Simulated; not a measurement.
# Li2PbSiS4, PBE: a self-consistent calculation at fixed positions

Program: an electronic-structure code (development build), plane waves with its own PAW datasets. The cell is strained, with displaced atoms. It was generated, and needn't be a real material.

## Input

Lengths are in Å, energies in eV and positions fractional. Keys for the starting density, mixing and convergence are left out.

```yaml
crystal:
  lattice:
    - [-3.25938, 3.252668, 3.902884]
    - [3.251773, -3.251347, 3.895424]
    - [3.267713, 3.259681, -3.90178]
  atoms:
    - { symbol: Li, position: [0.751938, 0.240804, 0.500429] }
    - { symbol: Li, position: [0.249965, 0.747229, 0.49466] }
    - { symbol: Pb, position: [0.485149, 0.494544, 0.990089] }
    - { symbol: Si, position: [0.988982, 0.99651, 0.988832] }
    - { symbol: S, position: [0.347331, 0.340909, 0.379762] }
    - { symbol: S, position: [0.646132, 0.03467, 0.989097] }
    - { symbol: S, position: [0.960612, 0.960554, 0.604653] }
    - { symbol: S, position: [0.020997, 0.654296, 0.990644] }
kpoints:
  mp_grid: { grid: [4, 4, 4], shift: [0.5, 0.5, 0.0] }
magnetization:
  spin_polarized: false
scf:
  occupations: { method: methfessel_paxton, width: 0.01 }
  lower_state_search: "off"
hamiltonian:
  pseudopotentials: { kind: paw }
  xc: pbe
basis:
  ecutwfc: 420
```

## Result

- Free energy: -16567.4376 eV per cell, -2070.9297 eV per atom (its zero depends on the PAW datasets)
- Energy extrapolated to zero smearing: -16567.4376 eV per cell
- Valence electrons: 48
- k-points at the start of the run: 32
- Spin: not polarised

Electrons near each atom are the smooth valence density's integral over a sphere (radii in Å: Li 1.40, Pb 1.40, Si 1.40, S 1.32). The spheres may overlap, only waves up to 11 Å⁻¹ are summed, and the values aren't ionic charges.

| Atom | Electrons |
|---|---|
| Li 1 | 2.80 |
| Li 2 | 2.77 |
| Pb 3 | 11.76 |
| Si 4 | 4.03 |
| S 5 | 5.40 |
| S 6 | 5.43 |
| S 7 | 5.41 |
| S 8 | 5.45 |

Long-wave Fourier components of the smooth valence density, as its integral over the cell times exp(-iG·r), in electrons:

| h k l | d, Å | Re | Im |
|---|---|---|---|
| 1 0 -1 | 5.007 | -4.61 | -0.06 |
| 1 0 0 | 4.999 | -4.67 | -0.42 |
| 0 1 -1 | 4.998 | -4.83 | 0.32 |
| 0 1 0 | 4.997 | -4.36 | -0.25 |
| 0 0 1 | 4.613 | 9.93 | 0.95 |
| 1 -1 0 | 4.602 | 10.3 | 0.30 |
| 1 1 -1 | 3.899 | 0.99 | 0.59 |
| 1 -1 -1 | 3.260 | 4.21 | 0.01 |
| 1 -1 1 | 3.256 | 3.97 | 0.28 |
| 1 1 -2 | 2.980 | 12.1 | 8.72 |
| 2 0 -1 | 2.977 | 11.5 | -7.29 |
| 1 1 0 | 2.976 | 11.0 | 9.58 |
| 0 2 -1 | 2.972 | 11.3 | -8.30 |
| 1 0 -2 | 2.734 | -6.95 | 5.05 |

This state isn't known to be the ground state.
